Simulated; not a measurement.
# O2Cl2V2, PBE +U with spin-orbit coupling: a self-consistent calculation at fixed positions

Program: an electronic-structure code (development build), plane waves with its own PAW datasets. The cell is a known structure type with other elements put in, at an estimated volume. It was generated, and needn't be a real material.

## Input

Lengths are in Å, energies in eV and positions fractional. Keys for the starting density, mixing and convergence are left out.

```yaml
crystal:
  lattice:
    - [3.73460275, 0.0, 0.0]
    - [0.0, 3.31537246, 0.0]
    - [0.0, 0.0, 7.93578385]
  atoms:
    - { symbol: O, position: [0.75, 0.75, 0.9446] }
    - { symbol: O, position: [0.25, 0.25, 0.0554] }
    - { symbol: Cl, position: [0.25, 0.25, 0.66804] }
    - { symbol: Cl, position: [0.75, 0.75, 0.33196] }
    - { symbol: V, position: [0.25, 0.75, 0.88068], spin: 2, spin_axis: [0.31717, -0.91159, -0.26155] }
    - { symbol: V, position: [0.75, 0.25, 0.11932], spin: 2, spin_axis: [0.31717, -0.91159, -0.26155] }
kpoints:
  mp_grid: { grid: [5, 5, 3], shift: [0.5, 0.5, 0.5] }
magnetization:
  noncollinear: true
  spin_orbit: true
scf:
  occupations: { method: fermi_dirac }
hamiltonian:
  pseudopotentials: { kind: paw_fr }
  xc: pbe
  hubbard:
    projectors: all-electron-ortho-atomic
    sites: [{ species: V, l: d, u: 6.37, j: 0.81 }]
basis:
  ecutwfc: 420
```

## Result

- Free energy: -9118.8985 eV per cell, -1519.8164 eV per atom (its zero depends on the PAW datasets)
- Energy extrapolated to zero smearing: -9118.8985 eV per cell
- Valence electrons: 52
- k-points at the start of the run: 38
- Spin: spinor wavefunctions
- Total spin moment of the cell: about (0.0, -0.1, -4.0) μB

Electrons near each atom are the smooth valence density's integral over a sphere (radii in Å: O 0.95, Cl 1.28, V 1.40). The spheres may overlap, only waves up to 11 Å⁻¹ are summed, and the values aren't ionic charges. The spin moments are the program's own, under a smooth weight round each atom that overlaps its neighbours', so an atom can show some of a neighbour's spin and they needn't add up to the total.

| Atom | Electrons | Spin moment (x, y, z), μB |
|---|---|---|
| O 1 | 5.81 | 0.00, -0.01, -0.30 |
| O 2 | 5.81 | 0.00, -0.01, -0.30 |
| Cl 3 | 6.31 | 0.00, 0.00, -0.04 |
| Cl 4 | 6.31 | 0.00, 0.00, -0.04 |
| V 5 | 12.48 | 0.00, -0.03, -1.66 |
| V 6 | 12.48 | 0.00, -0.03, -1.66 |

Eigenvalues of the Hubbard occupation matrices (spin and orbital together):

- V 5 3d: 0.04 0.06 0.10 0.12 0.20 0.22 0.23 0.24 0.99 0.99
- V 6 3d: 0.04 0.06 0.10 0.12 0.20 0.22 0.23 0.24 0.99 0.99

Long-wave Fourier components of the smooth valence density, as its integral over the cell times exp(-iG·r), in electrons:

| h k l | d, Å | Re | Im |
|---|---|---|---|
| 0 0 1 | 7.936 | 22.0 | 0.00 |
| 0 0 2 | 3.968 | 4.38 | 0.00 |
| 1 0 1 | 3.379 | 15.9 | 0.00 |
| 1 0 -1 | 3.379 | -15.9 | 0.00 |
| 0 1 1 | 3.059 | -7.98 | 0.00 |
| 0 1 -1 | 3.059 | 7.98 | 0.00 |
| 1 0 2 | 2.720 | 4.77 | 0.00 |
| 1 0 -2 | 2.720 | -4.77 | 0.00 |
| 0 0 3 | 2.645 | 0.52 | 0.00 |
| 0 1 2 | 2.544 | -24.1 | 0.00 |
| 0 1 -2 | 2.544 | 24.1 | 0.00 |
| 1 1 0 | 2.479 | 1.29 | 0.00 |
| 1 -1 0 | 2.479 | -1.29 | 0.00 |
| 1 1 1 | 2.366 | 5.10 | 0.00 |

This state isn't known to be the ground state.
